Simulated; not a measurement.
# Ga4H4Ba2, r2SCAN: a self-consistent calculation at fixed positions

Program: an electronic-structure code (development build), plane waves with its own PAW datasets. The cell is a crystal's, with a point defect. It was generated, and needn't be a real material.

## Input

Lengths are in Å, energies in eV and positions fractional. Keys for the starting density, mixing and convergence are left out.

```yaml
crystal:
  lattice:
    - [6.855499, 3.939562, 0.028393]
    - [-2.298144, 3.96204, -0.002309]
    - [0.016607, 0.006704, 4.97306]
  atoms:
    - { symbol: Ga, position: [0.177225, 0.494604, 0.117741] }
    - { symbol: H, position: [0.658704, 0.995945, 0.127226] }
    - { symbol: H, position: [0.339045, 0.991051, 0.877081] }
    - { symbol: H, position: [0.835712, 0.483256, 0.881261] }
    - { symbol: Ba, position: [0.003905, 0.00067, 0.986923] }
    - { symbol: Ba, position: [0.499158, 0.500623, 0.988494] }
    - { symbol: Ga, position: [0.165514, 0.50696, 0.471133] }
    - { symbol: H, position: [0.670159, 0.006878, 0.460588] }
    - { symbol: Ga, position: [0.327493, 0.996796, 0.529193] }
    - { symbol: Ga, position: [0.83295, 0.504673, 0.524289] }
kpoints:
  mp_grid: { grid: [3, 4, 4], shift: [0.5, 0.0, 0.0] }
magnetization:
  spin_polarized: false
scf:
  occupations: { method: fermi_dirac }
  lower_state_search: "off"
hamiltonian:
  pseudopotentials: { kind: paw }
  xc: r2scan
total_charge: -2
basis:
  ecutwfc: 500
```

## Result

- Free energy: -27131.3476 eV per cell, -2713.1348 eV per atom (its zero depends on the PAW datasets)
- Energy extrapolated to zero smearing: -27131.2984 eV per cell
- Valence electrons: 78
- k-points at the start of the run: 26
- Spin: not polarised

Electrons near each atom are the smooth valence density's integral over a sphere (radii in Å: Ga 1.40, H 0.66, Ba 1.40). The spheres may overlap, only waves up to 11 Å⁻¹ are summed, and the values aren't ionic charges.

| Atom | Electrons |
|---|---|
| Ga 1 | 13.43 |
| H 2 | 0.62 |
| H 3 | 0.68 |
| H 4 | 0.67 |
| Ba 5 | 7.59 |
| Ba 6 | 7.55 |
| Ga 7 | 13.28 |
| H 8 | 0.48 |
| Ga 9 | 12.15 |
| Ga 10 | 12.01 |

Long-wave Fourier components of the smooth valence density, as its integral over the cell times exp(-iG·r), in electrons:

| h k l | d, Å | Re | Im |
|---|---|---|---|
| 1 0 0 | 7.907 | 10.9 | -20.3 |
| 0 0 1 | 4.973 | -10.8 | -4.53 |
| 0 1 0 | 4.580 | -20.0 | 0.59 |
| 1 0 1 | 4.223 | -9.12 | -2.00 |
| 1 0 -1 | 4.196 | 4.91 | 5.42 |
| 1 -1 0 | 3.970 | -11.6 | 0.13 |
| 1 1 0 | 3.956 | -11.3 | 0.18 |
| 2 0 0 | 3.953 | -13.9 | -0.11 |
| 0 1 -1 | 3.371 | 2.39 | -9.03 |
| 0 1 1 | 3.367 | 2.02 | 6.77 |
| 1 -1 1 | 3.110 | 28.8 | 16.0 |
| 2 0 1 | 3.105 | 6.29 | -8.64 |
| 1 1 1 | 3.100 | 27.8 | 15.5 |
| 1 -1 -1 | 3.096 | 6.24 | 11.3 |

This state isn't known to be the ground state.
